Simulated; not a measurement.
# Cl6Cr2, LDA +U with spin-orbit coupling: a self-consistent calculation at fixed positions

Program: an electronic-structure code (development build), plane waves with its own PAW datasets. The cell is a known structure type with other elements put in, at an estimated volume. It was generated, and needn't be a real material.

## Input

Lengths are in Å, energies in eV and positions fractional. Keys for the starting density, mixing and convergence are left out.

```yaml
crystal:
  lattice:
    - [6.045961, 0.0, 0.0]
    - [-3.022981, 5.23596, 0.0]
    - [0.0, 0.0, 5.580052]
  atoms:
    - { symbol: Cl, position: [0.31, 0.0, 0.25] }
    - { symbol: Cl, position: [0.31, 0.31, 0.75] }
    - { symbol: Cl, position: [0.0, 0.31, 0.25] }
    - { symbol: Cl, position: [0.69, 0.0, 0.75] }
    - { symbol: Cl, position: [0.69, 0.69, 0.25] }
    - { symbol: Cl, position: [0.0, 0.69, 0.75] }
    - { symbol: Cr, position: [0.0, 0.0, 0.0], spin: 3, spin_axis: [0.0, 0.0, 1.0] }
    - { symbol: Cr, position: [0.0, 0.0, 0.5], spin: -3, spin_axis: [0.0, 0.0, 1.0] }
kpoints:
  mp_grid: { grid: [4, 4, 3], shift: [0.0, 0.0, 0.5] }
magnetization:
  noncollinear: true
  spin_orbit: true
scf:
  occupations: { method: fermi_dirac, width: 0.0519 }
hamiltonian:
  pseudopotentials: { kind: paw_fr }
  xc: lda
  hubbard:
    projectors: all-electron-ortho-atomic
    sites: [{ species: Cr, l: d, u_eff: 1.86 }]
basis:
  ecutwfc: 420
```

## Result

- Free energy: -12916.3766 eV per cell, -1614.5471 eV per atom (its zero depends on the PAW datasets)
- Energy extrapolated to zero smearing: -12916.3766 eV per cell
- Valence electrons: 70
- k-points at the start of the run: 8
- Spin: spinor wavefunctions
- Total spin moment of the cell: about (0.0, 0.0, 0.0) μB

Electrons near each atom are the smooth valence density's integral over a sphere (radii in Å: Cl 1.28, Cr 1.40). The spheres may overlap, only waves up to 11 Å⁻¹ are summed, and the values aren't ionic charges. The spin moments are the program's own, under a smooth weight round each atom that overlaps its neighbours', so an atom can show some of a neighbour's spin and they needn't add up to the total.

| Atom | Electrons | Spin moment (x, y, z), μB |
|---|---|---|
| Cl 1 | 6.21 | 0.00, 0.00, 0.00 |
| Cl 2 | 6.21 | 0.00, 0.00, 0.00 |
| Cl 3 | 6.21 | 0.00, 0.00, 0.00 |
| Cl 4 | 6.21 | 0.00, 0.00, 0.00 |
| Cl 5 | 6.21 | 0.00, 0.00, 0.00 |
| Cl 6 | 6.21 | 0.00, 0.00, 0.00 |
| Cr 7 | 13.56 | 0.00, 0.00, 2.54 |
| Cr 8 | 13.56 | 0.00, 0.00, -2.54 |

Eigenvalues of the Hubbard occupation matrices (spin and orbital together):

- Cr 7 3d: 0.10 0.10 0.14 0.28 0.28 0.42 0.42 0.95 0.99 0.99
- Cr 8 3d: 0.10 0.10 0.14 0.28 0.28 0.42 0.42 0.95 0.99 0.99

Long-wave Fourier components of the smooth valence density, as the integral over the cell of the density times exp(-iG·r), in electrons:

| h k l | d, Å | Re | Im |
|---|---|---|---|
| 0 1 0 | 5.236 | 26.7 | 0.00 |
| 1 0 0 | 5.236 | 26.7 | 0.00 |
| 1 -1 0 | 5.236 | 26.7 | 0.00 |
| 1 -2 0 | 3.023 | 8.51 | 0.00 |
| 1 1 0 | 3.023 | 8.51 | 0.00 |
| 2 -1 0 | 3.023 | 8.51 | 0.00 |
| 0 0 2 | 2.790 | -1.13 | 0.00 |
| 1 -2 1 | 2.658 | -14.4 | 0.00 |
| 1 -2 -1 | 2.658 | 14.4 | 0.00 |
| 1 1 1 | 2.658 | -14.4 | 0.00 |
| 1 1 -1 | 2.658 | 14.4 | 0.00 |
| 2 -1 1 | 2.658 | 14.4 | 0.00 |
| 2 -1 -1 | 2.658 | -14.4 | 0.00 |
| 0 2 0 | 2.618 | 14.0 | 0.00 |

This state isn't known to be the ground state.
